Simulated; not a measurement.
# SrPt3Al2, PBE: a self-consistent calculation at fixed positions

Program: an electronic-structure code (development build), plane waves with its own PAW datasets. The cell is strained, with displaced atoms. It was generated, and needn't be a real material.

## Input

Lengths are in Å, energies in eV and positions fractional. Keys for the starting density, mixing and convergence are left out.

```yaml
crystal:
  lattice:
    - [5.490105, -0.025124, -0.001841]
    - [-2.766811, 4.858732, -0.099198]
    - [-0.001266, -0.079493, 3.806229]
  atoms:
    - { symbol: Sr, position: [0.002795, 0.056682, 0.976979] }
    - { symbol: Pt, position: [0.483834, 0.970691, 0.475886] }
    - { symbol: Pt, position: [0.509307, 0.528733, 0.473725] }
    - { symbol: Pt, position: [0.995276, 0.492417, 0.473137] }
    - { symbol: Al, position: [0.677143, 0.310143, 0.915706] }
    - { symbol: Al, position: [0.336078, 0.683517, 0.964526] }
kpoints:
  mp_grid: { grid: [4, 4, 5], shift: [0.5, 0.5, 0.0] }
magnetization:
  spin_polarized: false
scf:
  occupations: { method: fermi_dirac }
  lower_state_search: "off"
hamiltonian:
  pseudopotentials: { kind: paw }
  xc: pbe
basis:
  ecutwfc: 420
```

## Result

- Free energy: -42192.4364 eV per cell, -7032.0727 eV per atom (its zero depends on the PAW datasets)
- Energy extrapolated to zero smearing: -42192.4064 eV per cell
- Valence electrons: 70
- k-points at the start of the run: 40
- Spin: not polarised

Electrons near each atom are the smooth valence density's integral over a sphere (radii in Å: Sr 1.40, Pt 1.40, Al 1.40). The spheres may overlap, only waves up to 11 Å⁻¹ are summed, and the values aren't ionic charges.

| Atom | Electrons |
|---|---|
| Sr 1 | 8.18 |
| Pt 2 | 17.42 |
| Pt 3 | 17.26 |
| Pt 4 | 17.34 |
| Al 5 | 2.86 |
| Al 6 | 3.04 |

Long-wave Fourier components of the smooth valence density, as its integral over the cell times exp(-iG·r), in electrons:

| h k l | d, Å | Re | Im |
|---|---|---|---|
| 0 1 0 | 4.843 | -9.32 | 2.12 |
| 1 -1 0 | 4.795 | -10.0 | 5.75 |
| 1 0 0 | 4.758 | -9.01 | -0.24 |
| 0 0 1 | 3.804 | -30.7 | -4.57 |
| 0 1 -1 | 3.054 | 13.9 | -7.44 |
| 1 -1 1 | 3.009 | 14.8 | 1.25 |
| 1 0 -1 | 3.002 | 14.9 | -2.03 |
| 1 -1 -1 | 2.952 | 14.0 | -2.76 |
| 1 0 1 | 2.941 | 14.4 | 2.03 |
| 0 1 1 | 2.933 | 15.2 | -2.41 |
| 1 -2 0 | 2.794 | -5.50 | 1.58 |
| 1 1 0 | 2.772 | -5.44 | -7.55 |
| 2 -1 0 | 2.745 | -5.47 | 0.60 |
| 0 2 0 | 2.421 | 26.9 | -1.31 |

This state isn't known to be the ground state.
